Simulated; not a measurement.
# Bi3Na3As18, a composed functional: a self-consistent calculation at fixed positions

Program: an electronic-structure code (development build), plane waves with its own PAW datasets. The cell is a slab in vacuum. It was generated, and needn't be a real material.

## Input

Lengths are in Å, energies in eV and positions fractional. Keys for the starting density, mixing and convergence are left out.

```yaml
crystal:
  lattice:
    - [6.416267, 0.0, 0.0]
    - [-3.358255, -5.420665, 0.0]
    - [0.0, 0.0, 32.642028]
  atoms:
    - { symbol: Bi, position: [0.226659, 0.778356, 0.34953987] }
    - { symbol: Bi, position: [0.59116, 0.427958, 0.52338304] }
    - { symbol: Bi, position: [0.939791, 0.058332, 0.69665238] }
    - { symbol: Na, position: [0.541665, 0.458673, 0.26040049] }
    - { symbol: Na, position: [0.914838, 0.111037, 0.43338805] }
    - { symbol: Na, position: [0.266369, 0.747874, 0.61021513] }
    - { symbol: As, position: [0.284229, 0.090406, 0.39131109] }
    - { symbol: As, position: [0.647471, 0.724738, 0.56500866] }
    - { symbol: As, position: [0.00866, 0.37221, 0.73959951] }
    - { symbol: As, position: [0.503556, 0.722581, 0.39035699] }
    - { symbol: As, position: [0.858488, 0.361213, 0.56476028] }
    - { symbol: As, position: [0.212605, 0.999219, 0.73893062] }
    - { symbol: As, position: [0.919862, 0.508833, 0.39147381] }
    - { symbol: As, position: [0.26804, 0.146769, 0.56395521] }
    - { symbol: As, position: [0.645401, 0.79248, 0.73845614] }
    - { symbol: As, position: [0.167366, 0.46704, 0.30827397] }
    - { symbol: As, position: [0.541276, 0.117424, 0.47935763] }
    - { symbol: As, position: [0.880065, 0.744672, 0.65421656] }
    - { symbol: As, position: [0.957911, 0.831605, 0.30660045] }
    - { symbol: As, position: [0.318848, 0.484446, 0.48151077] }
    - { symbol: As, position: [0.68175, 0.132317, 0.65648103] }
    - { symbol: As, position: [0.542819, 0.048678, 0.30765047] }
    - { symbol: As, position: [0.8969, 0.683103, 0.47933707] }
    - { symbol: As, position: [0.254732, 0.332339, 0.65380546] }
kpoints:
  mp_grid: { grid: [4, 4, 1], shift: [0.0, 0.0, 0.0] }
magnetization:
  spin_polarized: false
scf:
  occupations: { method: fermi_dirac }
  lower_state_search: "off"
hamiltonian:
  pseudopotentials: { kind: paw }
  xc:
    exchange: { pbe: { weight: 1.0, kappa: 0.924, mu: 0.114 } }
    correlation: pbe
efield:
  axis: 3
  dipole_correction: true
basis:
  ecutwfc: 420
```

## Result

- Free energy: -127442.2156 eV per cell, -5310.0923 eV per atom (its zero depends on the PAW datasets)
- Energy extrapolated to zero smearing: -127441.8986 eV per cell
- Valence electrons: 342
- k-points at the start of the run: 10
- Spin: not polarised

Electrons near each atom are the smooth valence density's integral over a sphere (radii in Å: Bi 1.40, Na 1.40, As 1.40). The spheres may overlap, only waves up to 11 Å⁻¹ are summed, and the values aren't ionic charges.

| Atom | Electrons |
|---|---|
| Bi 1 | 14.05 |
| Bi 2 | 14.05 |
| Bi 3 | 14.06 |
| Na 4 | 8.20 |
| Na 5 | 8.37 |
| Na 6 | 8.34 |
| As 7 | 14.00 |
| As 8 | 14.13 |
| As 9 | 13.93 |
| As 10 | 13.87 |
| As 11 | 13.87 |
| As 12 | 13.79 |
| As 13 | 14.02 |
| As 14 | 13.95 |
| As 15 | 14.04 |
| As 16 | 14.06 |
| As 17 | 13.93 |
| As 18 | 13.97 |
| As 19 | 13.92 |
| As 20 | 13.87 |
| As 21 | 13.91 |
| As 22 | 14.00 |
| As 23 | 14.00 |
| As 24 | 13.93 |

Long-wave Fourier components of the smooth valence density, as its integral over the cell times exp(-iG·r), in electrons:

| h k l | d, Å | Re | Im |
|---|---|---|---|
| 0 0 1 | 32.642 | -209 | 20.9 |
| 0 0 2 | 16.321 | -14.3 | 3.98 |
| 0 0 3 | 10.881 | 70.3 | -24.1 |
| 0 0 4 | 8.161 | 13.8 | -6.42 |
| 0 0 5 | 6.528 | -48.7 | 34.0 |
| 1 -1 0 | 5.588 | 9.18 | -7.89 |
| 1 -1 1 | 5.508 | -23.1 | 43.4 |
| 1 -1 -1 | 5.508 | 16.7 | -11.5 |
| 1 0 0 | 5.454 | 6.46 | -1.71 |
| 0 0 6 | 5.440 | 2.62 | -9.64 |
| 0 1 0 | 5.421 | 0.90 | 4.11 |
| 1 0 1 | 5.380 | -13.2 | 17.4 |
| 1 0 -1 | 5.380 | 27.5 | -22.6 |
| 0 1 1 | 5.347 | 31.5 | 18.9 |

This state isn't known to be the ground state.
